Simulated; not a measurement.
# MgCl2, a composed functional: a self-consistent calculation at fixed positions

Program: an electronic-structure code (development build), plane waves with its own PAW datasets. The cell is disordered. It was generated, and needn't be a real material.

## Input

Lengths are in Å, energies in eV and positions fractional. Keys for the starting density, mixing and convergence are left out.

```yaml
crystal:
  lattice:
    - [4.317288, -0.449171, 0.42796]
    - [0.311315, 4.126458, -0.845209]
    - [1.330501, 0.33169, 3.726428]
  atoms:
    - { symbol: Mg, position: [0.808217, 0.182434, 0.15026] }
    - { symbol: Cl, position: [0.444728, 0.533559, 0.831235] }
    - { symbol: Cl, position: [0.171705, 0.83131, 0.469285] }
kpoints:
  mp_grid: { grid: [5, 4, 5], shift: [0.5, 0.5, 0.0] }
magnetization:
  spin_polarized: false
scf:
  occupations: { method: fermi_dirac }
  lower_state_search: "off"
hamiltonian:
  pseudopotentials: { kind: paw }
  xc: { exchange: r2scan, correlation: pbesol }
basis:
  ecutwfc: 500
```

## Result

- Free energy: -4104.9641 eV per cell, -1368.3214 eV per atom (its zero depends on the PAW datasets)
- Energy extrapolated to zero smearing: -4104.9641 eV per cell
- Valence electrons: 24
- k-points at the start of the run: 50
- Spin: not polarised

Electrons near each atom are the smooth valence density's integral over a sphere (radii in Å: Mg 1.40, Cl 1.28). The spheres may overlap, only waves up to 11 Å⁻¹ are summed, and the values aren't ionic charges.

| Atom | Electrons |
|---|---|
| Mg 1 | 8.43 |
| Cl 2 | 6.28 |
| Cl 3 | 6.28 |

Long-wave Fourier components of the smooth valence density, as its integral over the cell times exp(-iG·r), in electrons:

| h k l | d, Å | Re | Im |
|---|---|---|---|
| 0 1 0 | 4.209 | 0.83 | -1.83 |
| 1 0 0 | 3.968 | 0.51 | 1.32 |
| 0 0 1 | 3.604 | 2.15 | -2.97 |
| 1 0 1 | 3.477 | 3.69 | 0.99 |
| 1 -1 0 | 2.909 | -3.64 | 3.68 |
| 1 1 0 | 2.866 | 13.4 | 0.79 |
| 0 1 -1 | 2.835 | 3.59 | -0.73 |
| 1 -1 1 | 2.791 | 2.12 | 12.8 |
| 0 1 1 | 2.650 | -6.11 | -10.7 |
| 1 1 1 | 2.583 | 2.44 | -2.99 |
| 1 0 -1 | 2.246 | -5.42 | 8.31 |
| 2 0 1 | 2.154 | 0.98 | 9.33 |
| 0 2 0 | 2.105 | -3.22 | -3.66 |
| 1 1 -1 | 2.010 | 2.60 | 4.07 |

This state isn't known to be the ground state.
